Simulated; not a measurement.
# SrSi, PBEsol: a self-consistent calculation at fixed positions

Program: an electronic-structure code (development build), plane waves with its own PAW datasets. The cell is a known structure type with other elements put in, at an estimated volume. It was generated, and needn't be a real material.

## Input

Lengths are in Å, energies in eV and positions fractional. Keys for the starting density, mixing and convergence are left out.

```yaml
crystal:
  lattice:
    - [0.0, 2.799672, 2.799672]
    - [2.799672, 0.0, 2.799672]
    - [2.799672, 2.799672, 0.0]
  atoms:
    - { symbol: Sr, position: [0.5, 0.5, 0.5] }
    - { symbol: Si, position: [0.0, 0.0, 0.0] }
kpoints:
  mp_grid: { grid: [6, 6, 6], shift: [0.0, 0.0, 0.0] }
magnetization:
  spin_polarized: false
scf:
  occupations: { method: fermi_dirac }
  lower_state_search: "off"
hamiltonian:
  pseudopotentials: { kind: paw }
  xc: pbesol
basis:
  ecutwfc: 420
```

## Result

- Free energy: -4112.1281 eV per cell, -2056.0641 eV per atom (its zero depends on the PAW datasets)
- Energy extrapolated to zero smearing: -4112.0722 eV per cell
- Valence electrons: 14
- k-points at the start of the run: 16
- Spin: not polarised

Electrons near each atom are the smooth valence density's integral over a sphere (radii in Å: Sr 1.40, Si 1.40). The spheres may overlap, only waves up to 11 Å⁻¹ are summed, and the values aren't ionic charges.

| Atom | Electrons |
|---|---|
| Sr 1 | 8.39 |
| Si 2 | 3.26 |

Long-wave Fourier components of the smooth valence density, as its integral over the cell times exp(-iG·r), in electrons:

| h k l | d, Å | Re | Im |
|---|---|---|---|
| 0 0 1 | 3.233 | -3.77 | 0.00 |
| 0 1 0 | 3.233 | -3.77 | 0.00 |
| 1 0 0 | 3.233 | -3.77 | 0.00 |
| 1 1 1 | 3.233 | -3.77 | 0.00 |
| 0 1 1 | 2.800 | 5.07 | 0.00 |
| 1 0 1 | 2.800 | 5.07 | 0.00 |
| 1 1 0 | 2.800 | 5.07 | 0.00 |
| 0 1 -1 | 1.980 | 2.28 | 0.00 |
| 1 0 -1 | 1.980 | 2.28 | 0.00 |
| 1 1 2 | 1.980 | 2.28 | 0.00 |
| 1 2 1 | 1.980 | 2.28 | 0.00 |
| 1 -1 0 | 1.980 | 2.28 | 0.00 |
| 2 1 1 | 1.980 | 2.28 | 0.00 |
| 0 1 2 | 1.688 | -1.51 | 0.00 |

This state isn't known to be the ground state.
